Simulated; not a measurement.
# GeBaGaH, PBE0: a self-consistent calculation at fixed positions

Program: an electronic-structure code (development build), plane waves with its own PAW datasets. The cell is strained, with displaced atoms. It was generated, and needn't be a real material.

## Input

Lengths are in Å, energies in eV and positions fractional. Keys for the starting density, mixing and convergence are left out.

```yaml
crystal:
  lattice:
    - [2.284793, 3.710831, 0.082859]
    - [-2.349134, 3.747978, 0.101411]
    - [-0.022212, 0.127377, 5.288366]
  atoms:
    - { symbol: Ge, position: [0.324875, 0.340464, 0.429863] }
    - { symbol: Ba, position: [0.000131, 0.01495, 0.991789] }
    - { symbol: Ga, position: [0.664733, 0.669595, 0.560596] }
    - { symbol: H, position: [0.659187, 0.658144, 0.864775] }
kpoints:
  mp_grid: { grid: [3, 3, 2], shift: [0, 0, 0] }
magnetization:
  spin_polarized: false
scf:
  occupations: { method: fermi_dirac }
hamiltonian:
  pseudopotentials: { kind: paw }
  xc: pbe0
basis:
  ecutwfc: 420
```

## Result

The hybrid ran on the mesh above. Its free energy and density were then corrected to a 5×5×4 mesh, by adding the change that a PBE run showed between the two meshes.

- Free energy: -14050.5620 eV per cell, -3512.6405 eV per atom (its zero depends on the PAW datasets)
- Valence electrons: 38
- k-points at the start of the run: 10
- Spin: not polarised

Electrons near each atom are the smooth valence density's integral over a sphere (radii in Å: Ge 1.40, Ba 1.40, Ga 1.40, H 0.66). The spheres may overlap, only waves up to 11 Å⁻¹ are summed, and the values aren't ionic charges.

| Atom | Electrons |
|---|---|
| Ge 1 | 12.87 |
| Ba 2 | 7.31 |
| Ga 3 | 12.10 |
| H 4 | 0.71 |

Long-wave Fourier components of the smooth valence density, as its integral over the cell times exp(-iG·r), in electrons:

| h k l | d, Å | Re | Im |
|---|---|---|---|
| 0 0 1 | 5.284 | -14.3 | 0.00 |
| 0 1 0 | 3.964 | -6.44 | -0.20 |
| 1 0 0 | 3.906 | -5.75 | -0.42 |
| 1 1 0 | 3.726 | -6.22 | -0.50 |
| 0 1 1 | 3.221 | 5.49 | 0.62 |
| 1 0 1 | 3.170 | 4.68 | 1.08 |
| 0 1 -1 | 3.123 | 19.4 | -0.43 |
| 1 1 1 | 3.117 | 19.5 | -0.70 |
| 1 0 -1 | 3.113 | 19.0 | 0.92 |
| 1 1 -1 | 2.977 | 4.78 | -1.33 |
| 0 0 2 | 2.642 | 14.2 | 1.95 |
| 1 -1 0 | 2.317 | 18.2 | 1.19 |
| 0 1 2 | 2.232 | 5.50 | -0.51 |
| 1 0 2 | 2.208 | 5.91 | -0.04 |

This state isn't known to be the ground state.
